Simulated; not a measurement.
# Na2Ta2Ag2, r2SCAN: a self-consistent calculation at fixed positions

Program: an electronic-structure code (development build), plane waves with its own PAW datasets. The cell is a known structure type with other elements put in, at an estimated volume, with no exact symmetry. It was generated, and needn't be a real material.

## Input

Lengths are in Å, energies in eV and positions fractional. Keys for the starting density, mixing and convergence are left out.

```yaml
crystal:
  lattice:
    - [-2.25820487, 3.69247447, 3.83976324]
    - [4.51734662, -0.00083402, 0.00135137]
    - [2.25683937, 3.69151035, -3.83963818]
  atoms:
    - { symbol: Na, position: [0.634122, 0.582945, 0.385879] }
    - { symbol: Na, position: [0.221162, 0.695631, 0.79356] }
    - { symbol: Ta, position: [0.630188, 0.32963, 0.9764] }
    - { symbol: Ta, position: [0.015093, 0.313781, 0.383324] }
    - { symbol: Ag, position: [0.207495, 0.972618, 0.247331] }
    - { symbol: Ag, position: [0.752346, 0.976541, 0.794239] }
kpoints:
  mp_grid: { grid: [4, 5, 4], shift: [0.5, 0.0, 0.5] }
magnetization:
  spin_polarized: false
scf:
  occupations: { method: cold, width: 0.0119 }
  lower_state_search: "off"
hamiltonian:
  pseudopotentials: { kind: paw }
  xc: r2scan
basis:
  ecutwfc: 500
```

## Result

- Free energy: -38066.6000 eV per cell, -6344.4333 eV per atom (its zero depends on the PAW datasets)
- Energy extrapolated to zero smearing: -38066.5999 eV per cell
- Valence electrons: 82
- k-points at the start of the run: 40
- Spin: not polarised

Electrons near each atom are the smooth valence density's integral over a sphere (radii in Å: Na 1.40, Ta 1.40, Ag 1.40). The spheres may overlap, only waves up to 11 Å⁻¹ are summed, and the values aren't ionic charges.

| Atom | Electrons |
|---|---|
| Na 1 | 8.47 |
| Na 2 | 8.41 |
| Ta 3 | 11.09 |
| Ta 4 | 11.07 |
| Ag 5 | 18.30 |
| Ag 6 | 18.38 |

Long-wave Fourier components of the smooth valence density, as its integral over the cell times exp(-iG·r), in electrons:

| h k l | d, Å | Re | Im |
|---|---|---|---|
| 1 0 0 | 5.323 | 3.95 | 5.27 |
| 0 0 1 | 5.323 | 3.50 | -3.62 |
| 0 1 0 | 3.895 | 13.0 | 0.21 |
| 1 -1 -1 | 3.893 | 17.6 | 1.39 |
| 1 -1 0 | 3.854 | -1.81 | -1.25 |
| 0 1 1 | 3.853 | -1.22 | 1.11 |
| 1 0 -1 | 3.840 | 11.6 | 9.77 |
| 1 0 1 | 3.692 | -25.8 | -1.25 |
| 0 1 -1 | 2.721 | 12.0 | -3.72 |
| 1 1 0 | 2.721 | 13.1 | -5.79 |
| 2 -1 -1 | 2.720 | 9.61 | -7.04 |
| 1 -1 -2 | 2.719 | 10.5 | -5.48 |
| 1 -1 1 | 2.680 | -26.4 | -12.9 |
| 2 -1 0 | 2.679 | -20.8 | 17.8 |

This state isn't known to be the ground state.
